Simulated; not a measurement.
# NiLu, PBE0: a self-consistent calculation at fixed positions

Program: an electronic-structure code (development build), plane waves with its own PAW datasets. The cell is a known structure type with other elements put in, at an estimated volume. It was generated, and needn't be a real material.

## Input

Lengths are in Å, energies in eV and positions fractional. Keys for the starting density, mixing and convergence are left out.

```yaml
crystal:
  lattice:
    - [3.207259, 0.0, 0.0]
    - [0.0, 3.207259, 0.0]
    - [0.0, 0.0, 3.207259]
  atoms:
    - { symbol: Ni, position: [0.5, 0.5, 0.5], spin: 2.0 }
    - { symbol: Lu, position: [0.0, 0.0, 0.0] }
kpoints:
  mp_grid: { grid: [6, 6, 6], shift: [0, 0, 0] }
magnetization:
  spin_polarized: true
scf:
  occupations: { method: fermi_dirac }
hamiltonian:
  pseudopotentials: { kind: paw }
  xc: pbe0
basis:
  ecutwfc: 420
```

## Result

- Free energy: -20568.4767 eV per cell, -10284.2383 eV per atom (its zero depends on the PAW datasets)
- Energy extrapolated to zero smearing: -20568.4727 eV per cell
- Valence electrons: 43
- k-points at the start of the run: 20
- Spin: collinear
- Total spin moment of the cell: about 0.0 μB

Electrons near each atom are the smooth valence density's integral over a sphere (radii in Å: Ni 1.38, Lu 1.40). The spheres may overlap, only waves up to 11 Å⁻¹ are summed, and the values aren't ionic charges. The spin moments are the program's own, from other spheres that don't overlap.

| Atom | Electrons | Spin moment, μB |
|---|---|---|
| Ni 1 | 17.82 | 0.01 |
| Lu 2 | 23.07 | -0.01 |

Long-wave Fourier components of the smooth valence density, as the integral over the cell of the density times exp(-iG·r), in electrons:

| h k l | d, Å | Re | Im |
|---|---|---|---|
| 0 0 1 | 3.207 | 3.69 | 0.00 |
| 0 1 0 | 3.207 | 3.69 | 0.00 |
| 1 0 0 | 3.207 | 3.69 | 0.00 |
| 0 1 1 | 2.268 | 25.7 | 0.00 |
| 0 1 -1 | 2.268 | 25.7 | 0.00 |
| 1 0 1 | 2.268 | 25.7 | 0.00 |
| 1 0 -1 | 2.268 | 25.7 | 0.00 |
| 1 1 0 | 2.268 | 25.7 | 0.00 |
| 1 -1 0 | 2.268 | 25.7 | 0.00 |
| 1 1 1 | 1.852 | 1.85 | 0.00 |
| 1 1 -1 | 1.852 | 1.85 | 0.00 |
| 1 -1 1 | 1.852 | 1.85 | 0.00 |
| 1 -1 -1 | 1.852 | 1.85 | 0.00 |
| 0 0 2 | 1.604 | 18.0 | 0.00 |

This state isn't known to be the ground state.
